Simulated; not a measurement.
# Pu2Au4Si4, PBE: a self-consistent calculation at fixed positions

Program: an electronic-structure code (development build), plane waves with its own PAW datasets. The cell is a known structure type with other elements put in, at an estimated volume. It was generated, and needn't be a real material.

## Input

Lengths are in Å, energies in eV and positions fractional. Keys for the starting density, mixing and convergence are left out.

```yaml
crystal:
  lattice:
    - [4.2980583, 4.2980583, 0.0]
    - [6.44708746, 2.14902915, -5.20868892]
    - [2.14902915, 6.44708746, -5.20868892]
  atoms:
    - { symbol: Pu, position: [0.0, 0.0, 0.0], spin: 5.0 }
    - { symbol: Pu, position: [0.5, 0.5, 0.5], spin: -5.0 }
    - { symbol: Au, position: [0.25, 0.0, 0.5], spin: 0.0 }
    - { symbol: Au, position: [0.75, 0.5, 0.0], spin: 0.0 }
    - { symbol: Au, position: [0.25, 0.5, 0.0], spin: 0.0 }
    - { symbol: Au, position: [0.75, 0.0, 0.5], spin: 0.0 }
    - { symbol: Si, position: [0.25, 0.125, 0.125], spin: 0.0 }
    - { symbol: Si, position: [0.75, 0.625, 0.625], spin: 0.0 }
    - { symbol: Si, position: [0.25, 0.375, 0.375], spin: 0.0 }
    - { symbol: Si, position: [0.75, 0.875, 0.875], spin: 0.0 }
kpoints:
  mp_grid: { grid: [5, 4, 4], shift: [0.5, 0.0, 0.0] }
magnetization:
  spin_polarized: true
scf:
  occupations: { method: fermi_dirac }
hamiltonian:
  pseudopotentials: { kind: paw }
  xc: pbe
basis:
  ecutwfc: 420
```

## Result

- Free energy: -85288.2413 eV per cell, -8528.8241 eV per atom (its zero depends on the PAW datasets)
- Energy extrapolated to zero smearing: -85288.0112 eV per cell
- Valence electrons: 124
- k-points at the start of the run: 27
- Spin: collinear
- Total spin moment of the cell: about 0.0 μB

Electrons near each atom are the smooth valence density's integral over a sphere (radii in Å: Pu 1.40, Au 1.40, Si 1.40). The spheres may overlap, only waves up to 11 Å⁻¹ are summed, and the values aren't ionic charges. The spin moments are the program's own, from other spheres that don't overlap.

| Atom | Electrons | Spin moment, μB |
|---|---|---|
| Pu 1 | 13.21 | 5.19 |
| Pu 2 | 13.21 | -5.19 |
| Au 3 | 18.09 | 0.00 |
| Au 4 | 18.09 | 0.00 |
| Au 5 | 18.09 | 0.00 |
| Au 6 | 18.09 | 0.00 |
| Si 7 | 3.53 | 0.00 |
| Si 8 | 3.53 | 0.00 |
| Si 9 | 3.53 | 0.00 |
| Si 10 | 3.53 | 0.00 |

Long-wave Fourier components of the smooth valence density, as the integral over the cell of the density times exp(-iG·r), in electrons:

| h k l | d, Å | Re | Im |
|---|---|---|---|
| 0 1 1 | 5.209 | -39.8 | 0.00 |
| 1 0 1 | 3.973 | 14.6 | 0.00 |
| 1 1 0 | 3.973 | 14.6 | 0.00 |
| 1 2 1 | 3.973 | 14.6 | 0.00 |
| 1 1 2 | 3.973 | 14.6 | 0.00 |
| 0 1 -1 | 3.039 | -27.9 | 0.00 |
| 2 2 2 | 3.039 | -27.9 | 0.00 |
| 1 0 -1 | 2.701 | 14.9 | 0.00 |
| 1 3 2 | 2.701 | 14.9 | 0.00 |
| 1 -1 0 | 2.701 | 14.9 | 0.00 |
| 1 2 3 | 2.701 | 14.9 | 0.00 |
| 0 0 2 | 2.625 | 53.3 | 0.00 |
| 0 2 0 | 2.625 | 53.3 | 0.00 |
| 2 1 1 | 2.625 | 53.3 | 0.00 |

This state isn't known to be the ground state. An open f shell has many self-consistent states, and a run often ends in a higher one.
